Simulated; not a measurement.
# Sc2CuBrO2, r2SCAN: a self-consistent calculation at fixed positions

Program: an electronic-structure code (development build), plane waves with its own PAW datasets. The cell is a known structure type with other elements put in, at an estimated volume. It was generated, and needn't be a real material.

## Input

Lengths are in Å, energies in eV and positions fractional. Keys for the starting density, mixing and convergence are left out.

```yaml
crystal:
  lattice:
    - [1.84607272, 3.19748961, 0.0]
    - [-1.84607272, 3.19748961, 0.0]
    - [-1.84607272, 1.06582658, 8.72096217]
  atoms:
    - { symbol: Sc, position: [0.7467, 0.5066, 0.2401] }
    - { symbol: Sc, position: [0.2533, 0.4934, 0.7599] }
    - { symbol: Cu, position: [0.5, 0.0, 0.5] }
    - { symbol: Br, position: [0.0, 0.0, 0.0] }
    - { symbol: O, position: [0.436, 0.128, 0.308] }
    - { symbol: O, position: [0.564, 0.872, 0.692] }
kpoints:
  mp_grid: { grid: [6, 6, 2], shift: [0.0, 0.5, 0.0] }
magnetization:
  spin_polarized: false
scf:
  occupations: { method: fermi_dirac }
  lower_state_search: "off"
hamiltonian:
  pseudopotentials: { kind: paw }
  xc: r2scan
basis:
  ecutwfc: 500
```

## Result

- Free energy: -14848.1899 eV per cell, -2474.6983 eV per atom (its zero depends on the PAW datasets)
- Energy extrapolated to zero smearing: -14848.1192 eV per cell
- Valence electrons: 60
- k-points at the start of the run: 24
- Spin: not polarised

Electrons near each atom are the smooth valence density's integral over a sphere (radii in Å: Sc 1.40, Cu 1.40, Br 1.40, O 0.95). The spheres may overlap, only waves up to 11 Å⁻¹ are summed, and the values aren't ionic charges.

| Atom | Electrons |
|---|---|
| Sc 1 | 9.55 |
| Sc 2 | 9.55 |
| Cu 3 | 20.02 |
| Br 4 | 6.24 |
| O 5 | 5.83 |
| O 6 | 5.83 |

Long-wave Fourier components of the smooth valence density, as its integral over the cell times exp(-iG·r), in electrons:

| h k l | d, Å | Re | Im |
|---|---|---|---|
| 0 0 1 | 8.721 | -15.0 | 0.00 |
| 0 0 2 | 4.361 | -2.66 | 0.00 |
| 0 1 1 | 3.174 | -20.6 | 0.00 |
| 1 0 0 | 3.174 | -20.6 | 0.00 |
| 1 1 0 | 3.174 | -20.6 | 0.00 |
| 0 1 0 | 3.106 | 11.1 | 0.00 |
| 1 0 -1 | 3.106 | 11.1 | 0.00 |
| 1 1 1 | 3.106 | 11.1 | 0.00 |
| 0 0 3 | 2.907 | -6.19 | 0.00 |
| 1 0 1 | 2.873 | 28.6 | 0.00 |
| 0 1 2 | 2.873 | 28.6 | 0.00 |
| 1 1 -1 | 2.873 | 28.6 | 0.00 |
| 0 1 -1 | 2.728 | -8.94 | 0.00 |
| 1 0 -2 | 2.728 | -8.95 | 0.00 |

This state isn't known to be the ground state.
